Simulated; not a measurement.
# Mn2Si2Th, PBE: a self-consistent calculation at fixed positions

Program: an electronic-structure code (development build), plane waves with its own PAW datasets. The cell is a crystal's, with a point defect. It was generated, and needn't be a real material.

## Input

Lengths are in Å, energies in eV and positions fractional. Keys for the starting density, mixing and convergence are left out.

```yaml
crystal:
  lattice:
    - [-0.01011, 4.011864, -0.006209]
    - [3.927828, -0.01011, -0.076807]
    - [2.05919, 2.008988, -5.455663]
  atoms:
    - { symbol: Mn, position: [0.384383, 0.368533, 0.243133] }
    - { symbol: Si, position: [0.614613, 0.623588, 0.750291] }
    - { symbol: Th, position: [0.016427, 0.003971, 0.991777] }
    - { symbol: Mn, position: [0.771165, 0.256303, 0.489722] }
    - { symbol: Si, position: [0.241667, 0.757733, 0.507525] }
kpoints:
  mp_grid: { grid: [5, 5, 4], shift: [0.5, 0.0, 0.5] }
magnetization:
  spin_polarized: false
scf:
  occupations: { method: fermi_dirac }
  lower_state_search: "off"
hamiltonian:
  pseudopotentials: { kind: paw }
  xc: pbe
basis:
  ecutwfc: 420
```

## Result

- Free energy: -22304.3205 eV per cell, -4460.8641 eV per atom (its zero depends on the PAW datasets)
- Energy extrapolated to zero smearing: -22304.2355 eV per cell
- Valence electrons: 50
- k-points at the start of the run: 50
- Spin: not polarised

Electrons near each atom are the smooth valence density's integral over a sphere (radii in Å: Mn 1.40, Si 1.40, Th 1.40). The spheres may overlap, only waves up to 11 Å⁻¹ are summed, and the values aren't ionic charges.

| Atom | Electrons |
|---|---|
| Mn 1 | 14.83 |
| Si 2 | 3.75 |
| Th 3 | 8.57 |
| Mn 4 | 14.76 |
| Si 5 | 3.62 |

Long-wave Fourier components of the smooth valence density, as its integral over the cell times exp(-iG·r), in electrons:

| h k l | d, Å | Re | Im |
|---|---|---|---|
| 0 0 1 | 5.411 | -7.15 | -10.8 |
| 1 0 1 | 3.766 | -4.61 | -3.18 |
| 1 0 0 | 3.758 | -2.94 | 2.67 |
| 0 1 1 | 3.736 | -5.15 | 16.4 |
| 0 1 0 | 3.646 | -4.08 | -17.5 |
| 1 -1 0 | 2.813 | 3.22 | -0.35 |
| 1 1 1 | 2.799 | 3.24 | 1.21 |
| 0 1 2 | 2.708 | 10.5 | -1.51 |
| 0 0 2 | 2.706 | 2.82 | 0.67 |
| 1 0 2 | 2.687 | 10.2 | 15.4 |
| 1 0 -1 | 2.678 | 7.55 | -16.1 |
| 0 1 -1 | 2.607 | 10.8 | 2.32 |
| 1 -1 -1 | 2.522 | 13.4 | 6.86 |
| 1 1 2 | 2.516 | 12.8 | -9.11 |

This state isn't known to be the ground state.
